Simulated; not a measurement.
# Fe4O8, PBE: a self-consistent calculation at fixed positions

Program: an electronic-structure code (development build), plane waves with its own PAW datasets. The cell is a known structure type with other elements put in, then strained and with its atoms displaced. It was generated, and needn't be a real material.

## Input

Lengths are in Å, energies in eV and positions fractional. Keys for the starting density, mixing and convergence are left out.

```yaml
crystal:
  lattice:
    - [4.491692, -0.051951, -0.002286]
    - [-0.063394, 5.580281, 0.140949]
    - [-0.045499, 0.122348, 4.974545]
  atoms:
    - { symbol: Fe, position: [0.003377, 0.16611, 0.253369], spin: 4.0 }
    - { symbol: Fe, position: [0.997909, 0.802178, 0.746995], spin: 4.0 }
    - { symbol: Fe, position: [0.488616, 0.661325, 0.250235], spin: -4.0 }
    - { symbol: Fe, position: [0.499773, 0.322087, 0.762988], spin: 4.0 }
    - { symbol: O, position: [0.222395, 0.890922, 0.050607] }
    - { symbol: O, position: [0.795021, 0.883945, 0.433725] }
    - { symbol: O, position: [0.797863, 0.106277, 0.908934] }
    - { symbol: O, position: [0.20694, 0.106159, 0.556939] }
    - { symbol: O, position: [0.248754, 0.375609, 0.096062] }
    - { symbol: O, position: [0.734766, 0.388648, 0.397739] }
    - { symbol: O, position: [0.737882, 0.606478, 0.87294] }
    - { symbol: O, position: [0.271169, 0.61389, 0.603029] }
kpoints:
  mp_grid: { grid: [4, 3, 4], shift: [0.5, 0.0, 0.0] }
magnetization:
  spin_polarized: true
scf:
  occupations: { method: fermi_dirac }
hamiltonian:
  pseudopotentials: { kind: paw }
  xc: pbe
basis:
  ecutwfc: 420
```

## Result

- Free energy: -22453.9197 eV per cell, -1871.1600 eV per atom (its zero depends on the PAW datasets)
- Energy extrapolated to zero smearing: -22453.8313 eV per cell
- Valence electrons: 112
- k-points at the start of the run: 24
- Spin: collinear
- Total spin moment of the cell: about -2.8 μB

Electrons near each atom are the smooth valence density's integral over a sphere (radii in Å: Fe 1.40, O 0.95). The spheres may overlap, only waves up to 11 Å⁻¹ are summed, and the values aren't ionic charges. The spin moments are the program's own, from other spheres that don't overlap.

| Atom | Electrons | Spin moment, μB |
|---|---|---|
| Fe 1 | 16.90 | 1.91 |
| Fe 2 | 17.22 | 1.70 |
| Fe 3 | 15.58 | -3.25 |
| Fe 4 | 15.72 | -3.15 |
| O 5 | 5.58 | -0.06 |
| O 6 | 5.61 | 0.00 |
| O 7 | 5.57 | -0.10 |
| O 8 | 5.61 | 0.03 |
| O 9 | 5.65 | 0.06 |
| O 10 | 5.57 | -0.03 |
| O 11 | 5.67 | 0.09 |
| O 12 | 5.62 | -0.02 |

Long-wave Fourier components of the smooth valence density, as its integral over the cell times exp(-iG·r), in electrons:

| h k l | d, Å | Re | Im |
|---|---|---|---|
| 0 1 0 | 5.574 | -1.54 | 0.37 |
| 0 0 1 | 4.970 | -0.23 | 1.71 |
| 1 0 0 | 4.491 | 3.88 | -1.22 |
| 0 1 1 | 3.805 | -4.19 | -2.54 |
| 0 1 -1 | 3.621 | 3.48 | -0.35 |
| 1 -1 0 | 3.536 | 26.3 | -1.28 |
| 1 1 0 | 3.459 | 26.3 | 0.72 |
| 1 0 -1 | 3.347 | 0.93 | -1.20 |
| 1 0 1 | 3.317 | -3.34 | -1.11 |
| 1 -1 -1 | 2.935 | -38.9 | 2.03 |
| 1 1 1 | 2.872 | -36.6 | -1.87 |
| 1 -1 1 | 2.830 | 35.4 | -2.80 |
| 1 1 -1 | 2.808 | 36.8 | 2.90 |
| 0 2 0 | 2.787 | -19.6 | -3.74 |

This state isn't known to be the ground state.
